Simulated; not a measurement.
# Fe4As8, PBE: a self-consistent calculation at fixed positions

Program: an electronic-structure code (development build), plane waves with its own PAW datasets. The cell is a slab in vacuum. It was generated, and needn't be a real material.

## Input

Lengths are in Å, energies in eV and positions fractional. Keys for the starting density, mixing and convergence are left out.

```yaml
crystal:
  lattice:
    - [5.849106, 0.0, 0.0]
    - [-0.545548, -5.932955, 0.0]
    - [0.0, 0.0, 18.022253]
  atoms:
    - { symbol: Fe, position: [0.999358, 0.976035, 0.248798] }
    - { symbol: Fe, position: [0.012215, 0.472379, 0.079235] }
    - { symbol: Fe, position: [0.499212, 0.509951, 0.250189] }
    - { symbol: Fe, position: [0.511909, 0.987487, 0.081011] }
    - { symbol: As, position: [0.403328, 0.378741, 0.040433] }
    - { symbol: As, position: [0.658876, 0.110268, 0.212167] }
    - { symbol: As, position: [0.130802, 0.900216, 0.120371] }
    - { symbol: As, position: [0.915573, 0.563794, 0.290198] }
    - { symbol: As, position: [0.585396, 0.60016, 0.138793] }
    - { symbol: As, position: [0.394123, 0.868539, 0.295713] }
    - { symbol: As, position: [0.8865, 0.097567, 0.04374] }
    - { symbol: As, position: [0.129197, 0.359962, 0.207256] }
kpoints:
  mp_grid: { grid: [3, 3, 1], shift: [0.0, 0.5, 0.0] }
magnetization:
  spin_polarized: false
scf:
  occupations: { method: fermi_dirac }
  lower_state_search: "off"
hamiltonian:
  pseudopotentials: { kind: paw }
  xc: pbe
basis:
  ecutwfc: 420
```

## Result

- Free energy: -56764.3539 eV per cell, -4730.3628 eV per atom (its zero depends on the PAW datasets)
- Energy extrapolated to zero smearing: -56764.0362 eV per cell
- Valence electrons: 184
- k-points at the start of the run: 5
- Spin: not polarised

Electrons near each atom are the smooth valence density's integral over a sphere (radii in Å: Fe 1.40, As 1.40). The spheres may overlap, only waves up to 11 Å⁻¹ are summed, and the values aren't ionic charges.

| Atom | Electrons |
|---|---|
| Fe 1 | 15.67 |
| Fe 2 | 15.47 |
| Fe 3 | 15.93 |
| Fe 4 | 15.67 |
| As 5 | 13.94 |
| As 6 | 14.03 |
| As 7 | 14.12 |
| As 8 | 13.98 |
| As 9 | 14.21 |
| As 10 | 13.91 |
| As 11 | 14.13 |
| As 12 | 14.18 |

Long-wave Fourier components of the smooth valence density, as its integral over the cell times exp(-iG·r), in electrons:

| h k l | d, Å | Re | Im |
|---|---|---|---|
| 0 0 1 | 18.022 | 76.2 | -133 |
| 0 0 2 | 9.011 | -40.6 | -67.8 |
| 0 0 3 | 6.007 | 0.78 | 1.84 |
| 0 1 0 | 5.933 | -0.13 | -3.27 |
| 1 0 0 | 5.824 | -0.32 | -1.85 |
| 0 1 1 | 5.635 | 8.60 | -13.8 |
| 0 1 -1 | 5.635 | -2.70 | -17.0 |
| 1 0 1 | 5.542 | -1.49 | -1.18 |
| 1 0 -1 | 5.542 | 0.21 | -0.80 |
| 0 1 2 | 4.955 | -6.11 | -18.1 |
| 0 1 -2 | 4.955 | 15.0 | -12.1 |
| 1 0 2 | 4.892 | -1.64 | -0.87 |
| 1 0 -2 | 4.892 | -0.09 | -2.16 |
| 0 0 4 | 4.506 | 28.3 | -43.4 |

This state isn't known to be the ground state.
